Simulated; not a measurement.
# AuNaBa4O7N, LDA: a self-consistent calculation at fixed positions

Program: an electronic-structure code (development build), plane waves with its own PAW datasets. The cell is a crystal's, with a point defect. It was generated, and needn't be a real material.

## Input

Lengths are in Å, energies in eV and positions fractional. Keys for the starting density, mixing and convergence are left out.

```yaml
crystal:
  lattice:
    - [-0.027914, 5.719704, 0.010998]
    - [5.696524, -0.027914, 0.018591]
    - [2.810215, 2.831644, -7.416789]
  atoms:
    - { symbol: Au, position: [0.992436, 0.003822, 0.006768] }
    - { symbol: Na, position: [0.499751, 0.493096, 0.012476] }
    - { symbol: Ba, position: [0.617093, 0.102886, 0.767058] }
    - { symbol: Ba, position: [0.120903, 0.597885, 0.773671] }
    - { symbol: Ba, position: [0.389229, 0.878119, 0.2437] }
    - { symbol: Ba, position: [0.893743, 0.366792, 0.230222] }
    - { symbol: O, position: [0.354455, 0.350782, 0.305447] }
    - { symbol: O, position: [0.672599, 0.639365, 0.695104] }
    - { symbol: O, position: [0.241184, 0.266823, 0.489324] }
    - { symbol: O, position: [0.722318, 0.720168, 0.531474] }
    - { symbol: "N", position: [0.234546, 0.236171, 0.017711] }
    - { symbol: O, position: [0.22797, 0.7852, 0.988294] }
    - { symbol: O, position: [0.764647, 0.782211, 0.985078] }
    - { symbol: O, position: [0.761877, 0.206816, 0.999111] }
kpoints:
  mp_grid: { grid: [4, 4, 3], shift: [0.0, 0.0, 0.0] }
magnetization:
  spin_polarized: false
scf:
  occupations: { method: fermi_dirac }
  lower_state_search: "off"
hamiltonian:
  pseudopotentials: { kind: paw }
  xc: lda
total_charge: -1
basis:
  ecutwfc: 420
```

## Result

- Free energy: -41701.0446 eV per cell, -2978.6460 eV per atom (its zero depends on the PAW datasets)
- Energy extrapolated to zero smearing: -41701.0432 eV per cell
- Valence electrons: 116
- k-points at the start of the run: 26
- Spin: not polarised

Electrons near each atom are the smooth valence density's integral over a sphere (radii in Å: Au 1.40, Na 1.40, Ba 1.40, O 0.95, N 1.02). The spheres may overlap, only waves up to 11 Å⁻¹ are summed, and the values aren't ionic charges.

| Atom | Electrons |
|---|---|
| Au 1 | 19.35 |
| Na 2 | 8.95 |
| Ba 3 | 7.49 |
| Ba 4 | 7.47 |
| Ba 5 | 7.45 |
| Ba 6 | 7.49 |
| O 7 | 5.80 |
| O 8 | 6.12 |
| O 9 | 5.71 |
| O 10 | 6.04 |
| N 11 | 4.93 |
| O 12 | 5.78 |
| O 13 | 5.76 |
| O 14 | 5.87 |

Long-wave Fourier components of the smooth valence density, as its integral over the cell times exp(-iG·r), in electrons:

| h k l | d, Å | Re | Im |
|---|---|---|---|
| 0 0 1 | 7.431 | 36.1 | -0.25 |
| 1 0 0 | 5.345 | 3.44 | 1.86 |
| 1 0 1 | 5.331 | 2.48 | 2.17 |
| 0 1 0 | 5.331 | 3.94 | -0.65 |
| 0 1 1 | 5.307 | 4.30 | -0.65 |
| 1 -1 0 | 4.056 | 20.5 | 3.35 |
| 1 1 1 | 4.016 | 21.7 | 0.93 |
| 1 0 -1 | 3.752 | 20.8 | 1.37 |
| 0 1 -1 | 3.750 | 23.2 | 0.88 |
| 1 0 2 | 3.738 | 19.4 | 0.63 |
| 0 1 2 | 3.726 | 17.1 | 1.15 |
| 0 0 2 | 3.716 | 22.8 | -1.76 |
| 1 -1 1 | 3.563 | 6.10 | 0.10 |
| 1 -1 -1 | 3.557 | 4.05 | 2.04 |

This state isn't known to be the ground state.
